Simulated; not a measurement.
# Ti6Hg2, PBEsol with spin-orbit coupling: a self-consistent calculation at fixed positions

Program: an electronic-structure code (development build), plane waves with its own PAW datasets. The cell matches entry 1523041 of the Crystallography Open Database, at 0.990 times its volume per atom.

## Input

Lengths are in Å, energies in eV and positions fractional. Keys for the starting density, mixing and convergence are left out.

```yaml
crystal:
  lattice:
    - [5.170384, 0.0, 0.0]
    - [0.0, 5.170384, 0.0]
    - [0.0, 0.0, 5.170384]
  atoms:
    - { symbol: Ti, position: [0.25, 0.0, 0.5] }
    - { symbol: Ti, position: [0.5, 0.75, 0.0] }
    - { symbol: Ti, position: [0.75, 0.0, 0.5] }
    - { symbol: Ti, position: [0.5, 0.25, 0.0] }
    - { symbol: Ti, position: [0.0, 0.5, 0.75] }
    - { symbol: Ti, position: [0.0, 0.5, 0.25] }
    - { symbol: Hg, position: [0.0, 0.0, 0.0] }
    - { symbol: Hg, position: [0.5, 0.5, 0.5] }
kpoints:
  mp_grid: { grid: [4, 4, 4], shift: [0.5, 0.5, 0.5] }
magnetization:
  noncollinear: true
  spin_orbit: true
scf:
  occupations: { method: cold, width: 0.0105 }
hamiltonian:
  pseudopotentials: { kind: paw_fr }
  xc: pbesol
basis:
  ecutwfc: 420
```

## Result

- Free energy: -42261.4315 eV per cell, -5282.6789 eV per atom (its zero depends on the PAW datasets)
- Energy extrapolated to zero smearing: -42261.4316 eV per cell
- Valence electrons: 112
- k-points at the start of the run: 4
- Spin: spinor wavefunctions, with every site's spin moment under 0.01 μB

Electrons near each atom are the smooth valence density's integral over a sphere (radii in Å: Ti 1.40, Hg 1.40). The spheres may overlap, only waves up to 11 Å⁻¹ are summed, and the values aren't ionic charges.

| Atom | Electrons |
|---|---|
| Ti 1 | 10.93 |
| Ti 2 | 10.93 |
| Ti 3 | 10.93 |
| Ti 4 | 10.93 |
| Ti 5 | 10.93 |
| Ti 6 | 10.93 |
| Hg 7 | 18.93 |
| Hg 8 | 18.93 |

Long-wave Fourier components of the smooth valence density, as its integral over the cell times exp(-iG·r), in electrons:

| h k l | d, Å | Re | Im |
|---|---|---|---|
| 0 1 1 | 3.656 | 11.9 | 0.00 |
| 0 1 -1 | 3.656 | 11.9 | 0.00 |
| 1 0 1 | 3.656 | 11.9 | 0.00 |
| 1 0 -1 | 3.656 | 11.9 | 0.00 |
| 1 1 0 | 3.656 | 11.9 | 0.00 |
| 1 -1 0 | 3.656 | 11.9 | 0.00 |
| 0 0 2 | 2.585 | 34.7 | 0.00 |
| 0 2 0 | 2.585 | 34.7 | 0.00 |
| 2 0 0 | 2.585 | 34.7 | 0.00 |
| 0 1 2 | 2.312 | 22.7 | 0.00 |
| 0 1 -2 | 2.312 | 22.7 | 0.00 |
| 0 2 1 | 2.312 | -22.7 | 0.00 |
| 0 2 -1 | 2.312 | -22.7 | 0.00 |
| 1 0 2 | 2.312 | -22.7 | 0.00 |

This state isn't known to be the ground state.
